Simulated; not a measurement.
# Ce2Ir4, r2SCAN: a self-consistent calculation at fixed positions

Program: an electronic-structure code (development build), plane waves with its own PAW datasets. The cell is disordered. It was generated, and needn't be a real material.

## Input

Lengths are in Å, energies in eV and positions fractional. Keys for the starting density, mixing and convergence are left out.

```yaml
crystal:
  lattice:
    - [4.311913, 0.884936, -0.033013]
    - [-0.459078, 5.662286, 1.246517]
    - [-0.226689, -0.191519, 5.14752]
  atoms:
    - { symbol: Ce, position: [0.882602, 0.36234, 0.068591] }
    - { symbol: Ce, position: [0.927878, 0.697972, 0.482889] }
    - { symbol: Ir, position: [0.92499, 0.908912, 0.937764] }
    - { symbol: Ir, position: [0.440451, 0.744725, 0.821473] }
    - { symbol: Ir, position: [0.392215, 0.177567, 0.816607] }
    - { symbol: Ir, position: [0.366134, 0.03359, 0.381262] }
kpoints:
  mp_grid: { grid: [4, 3, 4], shift: [0.5, 0.5, 0.5] }
magnetization:
  spin_polarized: false
scf:
  occupations: { method: fermi_dirac, width: 0.0821 }
  lower_state_search: standard
hamiltonian:
  pseudopotentials: { kind: paw }
  xc: r2scan
basis:
  ecutwfc: 500
```

## Result

- Free energy: -60974.7903 eV per cell, -10162.4650 eV per atom (its zero depends on the PAW datasets)
- Energy extrapolated to zero smearing: -60974.7092 eV per cell
- Valence electrons: 92
- k-points at the start of the run: 24
- Spin: not polarised

Electrons near each atom are the smooth valence density's integral over a sphere (radii in Å: Ce 1.40, Ir 1.40). The spheres may overlap, only waves up to 11 Å⁻¹ are summed, and the values aren't ionic charges.

| Atom | Electrons |
|---|---|
| Ce 1 | 9.54 |
| Ce 2 | 9.53 |
| Ir 3 | 16.24 |
| Ir 4 | 16.33 |
| Ir 5 | 16.10 |
| Ir 6 | 16.04 |

Long-wave Fourier components of the smooth valence density, as the integral over the cell of the density times exp(-iG·r), in electrons:

| h k l | d, Å | Re | Im |
|---|---|---|---|
| 0 1 0 | 5.671 | 23.7 | 7.93 |
| 0 0 1 | 5.054 | 13.7 | 16.9 |
| 1 0 0 | 4.357 | -7.44 | -8.70 |
| 0 1 1 | 4.188 | -6.15 | 0.05 |
| 1 1 0 | 3.695 | -13.7 | -4.23 |
| 0 1 -1 | 3.461 | 6.90 | -2.98 |
| 1 0 -1 | 3.441 | 1.24 | 18.1 |
| 1 -1 0 | 3.257 | -0.12 | -15.2 |
| 1 0 1 | 3.175 | 9.11 | -3.21 |
| 1 1 1 | 3.064 | 7.61 | 5.77 |
| 1 -1 -1 | 2.977 | 12.9 | 2.50 |
| 1 1 -1 | 2.908 | 15.6 | -0.11 |
| 0 2 0 | 2.836 | -6.85 | -1.85 |
| 0 2 1 | 2.701 | -3.54 | -3.92 |

This state isn't known to be the ground state. Spin polarisation was switched off, and a magnetic state may lie much lower.
